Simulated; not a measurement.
# Li2B2O4, PBEsol: a self-consistent calculation at fixed positions

Program: an electronic-structure code (development build), plane waves with its own PAW datasets. The cell is strained, with displaced atoms. It was generated, and needn't be a real material.

## Input

Lengths are in Å, energies in eV and positions fractional. Keys for the starting density, mixing and convergence are left out.

```yaml
crystal:
  lattice:
    - [-0.033387, 4.29573, 0.06159]
    - [4.285467, -0.033387, -0.07739]
    - [2.186084, 2.083386, -3.233205]
  atoms:
    - { symbol: Li, position: [0.504452, 0.499619, 0.001735] }
    - { symbol: Li, position: [0.259314, 0.748385, 0.509165] }
    - { symbol: B, position: [0.99414, 0.994506, 0.012022] }
    - { symbol: B, position: [0.75808, 0.264288, 0.488306] }
    - { symbol: O, position: [0.365422, 0.284117, 0.757815] }
    - { symbol: O, position: [0.722237, 0.122697, 0.245501] }
    - { symbol: O, position: [0.872533, 0.966746, 0.740914] }
    - { symbol: O, position: [0.034589, 0.620276, 0.249383] }
kpoints:
  mp_grid: { grid: [5, 5, 6], shift: [0.5, 0.0, 0.0] }
magnetization:
  spin_polarized: false
scf:
  occupations: { method: fermi_dirac, width: 0.0366 }
  lower_state_search: "off"
hamiltonian:
  pseudopotentials: { kind: paw }
  xc: pbesol
basis:
  ecutwfc: 420
```

## Result

- Free energy: -2963.8857 eV per cell, -370.4857 eV per atom (its zero depends on the PAW datasets)
- Energy extrapolated to zero smearing: -2963.8857 eV per cell
- Valence electrons: 36
- k-points at the start of the run: 76
- Spin: not polarised

Electrons near each atom are the smooth valence density's integral over a sphere (radii in Å: Li 1.40, B 1.15, O 0.95). The spheres may overlap, only waves up to 11 Å⁻¹ are summed, and the values aren't ionic charges.

| Atom | Electrons |
|---|---|
| Li 1 | 3.66 |
| Li 2 | 3.66 |
| B 3 | 4.65 |
| B 4 | 4.68 |
| O 5 | 5.89 |
| O 6 | 5.93 |
| O 7 | 5.91 |
| O 8 | 5.99 |

Long-wave Fourier components of the smooth valence density, as the integral over the cell of the density times exp(-iG·r), in electrons:

| h k l | d, Å | Re | Im |
|---|---|---|---|
| 0 1 1 | 3.628 | 2.86 | 2.83 |
| 1 0 0 | 3.622 | 3.51 | 3.20 |
| 1 0 1 | 3.527 | 3.21 | -3.39 |
| 0 1 0 | 3.509 | 2.94 | -3.17 |
| 0 0 1 | 3.223 | 0.12 | -0.08 |
| 1 -1 0 | 3.055 | 0.16 | 0.69 |
| 1 1 1 | 3.010 | -0.19 | 0.03 |
| 1 -1 -1 | 2.270 | 4.42 | -12.3 |
| 1 1 2 | 2.206 | 4.84 | -12.4 |
| 1 1 0 | 2.194 | 4.11 | 11.3 |
| 1 -1 1 | 2.167 | 4.16 | 11.1 |
| 2 0 1 | 2.147 | -5.10 | -0.91 |
| 0 2 1 | 2.142 | -5.55 | -0.53 |
| 0 1 2 | 1.949 | -2.88 | 2.85 |

This state isn't known to be the ground state.
